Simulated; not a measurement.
# NdZn5, PBEsol: a self-consistent calculation at fixed positions

Program: an electronic-structure code (development build), plane waves with its own PAW datasets. The cell matches entry 1523719 of the Crystallography Open Database, at 1.020 times its volume per atom.

## Input

Lengths are in Å, energies in eV and positions fractional. Keys for the starting density, mixing and convergence are left out.

```yaml
crystal:
  lattice:
    - [2.719756, 4.710754, 0.0]
    - [-2.719756, 4.710754, 0.0]
    - [0.0, 0.0, 4.270882]
  atoms:
    - { symbol: Nd, position: [0.0, 0.0, 0.0] }
    - { symbol: Zn, position: [0.5, 0.5, 0.5] }
    - { symbol: Zn, position: [0.5, 0.0, 0.5] }
    - { symbol: Zn, position: [0.0, 0.5, 0.5] }
    - { symbol: Zn, position: [0.3333, 0.3334, 0.0] }
    - { symbol: Zn, position: [0.6666, 0.6667, 0.0] }
kpoints:
  mp_grid: { grid: [4, 4, 4], shift: [0.0, 0.0, 0.5] }
magnetization:
  spin_polarized: false
scf:
  occupations: { method: fermi_dirac }
  lower_state_search: "off"
hamiltonian:
  pseudopotentials: { kind: paw }
  xc: pbesol
basis:
  ecutwfc: 420
```

## Result

- Free energy: -23640.2905 eV per cell, -3940.0484 eV per atom (its zero depends on the PAW datasets)
- Energy extrapolated to zero smearing: -23639.9623 eV per cell
- Valence electrons: 74
- k-points at the start of the run: 14
- Spin: not polarised

Electrons near each atom are the smooth valence density's integral over a sphere (radii in Å: Nd 1.40, Zn 1.40). The spheres may overlap, only waves up to 11 Å⁻¹ are summed, and the values aren't ionic charges.

| Atom | Electrons |
|---|---|
| Nd 1 | 11.48 |
| Zn 2 | 11.35 |
| Zn 3 | 11.35 |
| Zn 4 | 11.35 |
| Zn 5 | 11.41 |
| Zn 6 | 11.41 |

Long-wave Fourier components of the smooth valence density, as the integral over the cell of the density times exp(-iG·r), in electrons:

| h k l | d, Å | Re | Im |
|---|---|---|---|
| 0 1 0 | 4.711 | -10.5 | 0.00 |
| 1 0 0 | 4.711 | -10.5 | 0.00 |
| 1 1 0 | 4.711 | -10.5 | 0.00 |
| 0 0 1 | 4.271 | -0.70 | 0.00 |
| 0 1 1 | 3.164 | 6.92 | 0.00 |
| 0 1 -1 | 3.164 | 6.92 | 0.00 |
| 1 0 1 | 3.164 | 6.92 | 0.00 |
| 1 0 -1 | 3.164 | 6.92 | 0.00 |
| 1 1 1 | 3.164 | 6.92 | 0.00 |
| 1 1 -1 | 3.164 | 6.92 | 0.00 |
| 1 -1 0 | 2.720 | 13.6 | 0.01 |
| 1 2 0 | 2.720 | 13.6 | -0.01 |
| 2 1 0 | 2.720 | 13.6 | 0.01 |
| 0 2 0 | 2.355 | 18.9 | 0.00 |

This state isn't known to be the ground state. Spin polarisation was switched off, and a magnetic state may lie much lower.
